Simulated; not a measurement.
# Y2Mn2N6Li6, a composed functional: a self-consistent calculation at fixed positions

Program: an electronic-structure code (development build), plane waves with its own PAW datasets. The cell is a known structure type with other elements put in, at an estimated volume. It was generated, and needn't be a real material.

## Input

Lengths are in Å, energies in eV and positions fractional. Keys for the starting density, mixing and convergence are left out.

```yaml
crystal:
  lattice:
    - [5.848518, 0.0, 0.0]
    - [-2.924259, 5.064972, 0.0]
    - [-2.924259, 1.688324, 6.350618]
  atoms:
    - { symbol: "Y", position: [0.33731, 0.66269, 0.01193] }
    - { symbol: "Y", position: [0.66269, 0.33731, 0.98807] }
    - { symbol: Mn, position: [0.06643, 0.93357, 0.19929] }
    - { symbol: Mn, position: [0.93357, 0.06643, 0.80071] }
    - { symbol: "N", position: [0.20767, 0.09463, 0.73081] }
    - { symbol: "N", position: [0.90537, 0.38223, 0.73081] }
    - { symbol: "N", position: [0.61777, 0.79233, 0.73081] }
    - { symbol: "N", position: [0.79233, 0.90537, 0.26919] }
    - { symbol: "N", position: [0.09463, 0.61777, 0.26919] }
    - { symbol: "N", position: [0.38223, 0.20767, 0.26919] }
    - { symbol: Li, position: [0.2349, 0.523, 0.6079] }
    - { symbol: Li, position: [0.477, 0.104, 0.6079] }
    - { symbol: Li, position: [0.896, 0.7651, 0.6079] }
    - { symbol: Li, position: [0.7651, 0.477, 0.3921] }
    - { symbol: Li, position: [0.523, 0.896, 0.3921] }
    - { symbol: Li, position: [0.104, 0.2349, 0.3921] }
kpoints:
  mp_grid: { grid: [4, 4, 3], shift: [0.5, 0.5, 0.0] }
magnetization:
  spin_polarized: false
scf:
  occupations: { method: fermi_dirac, width: 0.0915 }
  lower_state_search: "off"
hamiltonian:
  pseudopotentials: { kind: paw }
  xc: { exchange: r2scan, correlation: pbesol }
basis:
  ecutwfc: 500
```

## Result

- Free energy: -19109.2452 eV per cell, -1194.3278 eV per atom (its zero depends on the PAW datasets)
- Energy extrapolated to zero smearing: -19109.1383 eV per cell
- Valence electrons: 100
- k-points at the start of the run: 24
- Spin: not polarised

Electrons near each atom are the smooth valence density's integral over a sphere (radii in Å: Y 1.40, Mn 1.40, N 1.02, Li 1.40). The spheres may overlap, only waves up to 11 Å⁻¹ are summed, and the values aren't ionic charges.

| Atom | Electrons |
|---|---|
| Y 1 | 8.75 |
| Y 2 | 8.75 |
| Mn 3 | 15.97 |
| Mn 4 | 15.97 |
| N 5 | 4.91 |
| N 6 | 4.91 |
| N 7 | 4.91 |
| N 8 | 4.91 |
| N 9 | 4.91 |
| N 10 | 4.91 |
| Li 11 | 3.35 |
| Li 12 | 3.35 |
| Li 13 | 3.35 |
| Li 14 | 3.35 |
| Li 15 | 3.35 |
| Li 16 | 3.35 |

Long-wave Fourier components of the smooth valence density, as its integral over the cell times exp(-iG·r), in electrons:

| h k l | d, Å | Re | Im |
|---|---|---|---|
| 0 0 1 | 6.351 | 10.8 | 0.00 |
| 0 1 0 | 4.895 | 17.9 | 0.00 |
| 1 0 0 | 4.895 | 17.9 | 0.00 |
| 1 -1 -1 | 4.895 | 17.9 | 0.00 |
| 0 1 1 | 4.472 | 10.8 | 0.00 |
| 1 0 -1 | 4.472 | 10.8 | 0.00 |
| 1 -1 0 | 4.472 | 10.8 | 0.00 |
| 0 1 -1 | 3.470 | -9.94 | 0.00 |
| 1 0 1 | 3.470 | -9.94 | 0.00 |
| 1 -1 -2 | 3.470 | -9.94 | 0.00 |
| 0 0 2 | 3.175 | -24.9 | 0.00 |
| 0 1 2 | 3.045 | -15.2 | 0.00 |
| 1 0 -2 | 3.045 | -15.2 | 0.00 |
| 1 -1 1 | 3.045 | -15.2 | 0.00 |

This state isn't known to be the ground state.
